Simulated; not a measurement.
# Ba2Er2Cd2Te6, PBE: a self-consistent calculation at fixed positions

Program: an electronic-structure code (development build), plane waves with its own PAW datasets. The cell is a known structure type with other elements put in, then strained and with its atoms displaced. It was generated, and needn't be a real material.

## Input

Lengths are in Å, energies in eV and positions fractional. Keys for the starting density, mixing and convergence are left out.

```yaml
crystal:
  lattice:
    - [4.186392, -0.033305, -0.034605]
    - [2.155931, -8.247155, 0.217709]
    - [0.090772, 0.327272, -11.387593]
  atoms:
    - { symbol: Ba, position: [0.239579, 0.500246, 0.748438] }
    - { symbol: Ba, position: [0.738699, 0.500592, 0.250517] }
    - { symbol: Er, position: [0.988284, 0.002388, 0.498991] }
    - { symbol: Er, position: [0.001343, 0.998201, 0.001216] }
    - { symbol: Cd, position: [0.453027, 0.084158, 0.246116] }
    - { symbol: Cd, position: [0.532901, 0.921116, 0.749019] }
    - { symbol: Te, position: [0.057698, 0.868275, 0.251185] }
    - { symbol: Te, position: [0.93489, 0.130527, 0.753376] }
    - { symbol: Te, position: [0.362096, 0.246601, 0.456032] }
    - { symbol: Te, position: [0.6284, 0.75315, 0.952742] }
    - { symbol: Te, position: [0.642271, 0.747045, 0.546493] }
    - { symbol: Te, position: [0.375143, 0.247816, 0.048285] }
kpoints:
  mp_grid: { grid: [5, 3, 2], shift: [0.0, 0.5, 0.5] }
magnetization:
  spin_polarized: false
scf:
  occupations: { method: fermi_dirac }
  lower_state_search: "off"
hamiltonian:
  pseudopotentials: { kind: paw }
  xc: pbe
basis:
  ecutwfc: 420
```

## Result

- Free energy: -94472.8369 eV per cell, -7872.7364 eV per atom (its zero depends on the PAW datasets)
- Energy extrapolated to zero smearing: -94472.2593 eV per cell
- Valence electrons: 200
- k-points at the start of the run: 15
- Spin: not polarised

Electrons near each atom are the smooth valence density's integral over a sphere (radii in Å: Ba 1.40, Er 1.40, Cd 1.40, Te 1.40). The spheres may overlap, only waves up to 11 Å⁻¹ are summed, and the values aren't ionic charges.

| Atom | Electrons |
|---|---|
| Ba 1 | 7.31 |
| Ba 2 | 7.31 |
| Er 3 | 20.11 |
| Er 4 | 20.13 |
| Cd 5 | 18.91 |
| Cd 6 | 18.92 |
| Te 7 | 14.29 |
| Te 8 | 14.30 |
| Te 9 | 14.26 |
| Te 10 | 14.25 |
| Te 11 | 14.25 |
| Te 12 | 14.26 |

Long-wave Fourier components of the smooth valence density, as its integral over the cell times exp(-iG·r), in electrons:

| h k l | d, Å | Re | Im |
|---|---|---|---|
| 0 0 1 | 11.372 | 0.29 | -0.15 |
| 0 1 0 | 8.220 | 77.7 | -0.49 |
| 0 1 -1 | 6.851 | 14.4 | 0.08 |
| 0 1 1 | 6.487 | -12.4 | 0.00 |
| 0 0 2 | 5.686 | 7.53 | -0.95 |
| 0 1 -2 | 4.807 | 3.21 | 0.21 |
| 0 1 2 | 4.555 | 1.41 | 0.14 |
| 0 2 0 | 4.110 | 12.2 | -1.55 |
| 1 1 0 | 4.072 | -10.2 | 0.92 |
| 1 0 0 | 4.040 | -6.03 | 0.66 |
| 0 2 -1 | 3.938 | 3.88 | 0.45 |
| 1 0 1 | 3.844 | -17.6 | -1.35 |
| 1 1 1 | 3.836 | 17.6 | -1.24 |
| 1 1 -1 | 3.831 | -15.6 | -0.18 |

This state isn't known to be the ground state.
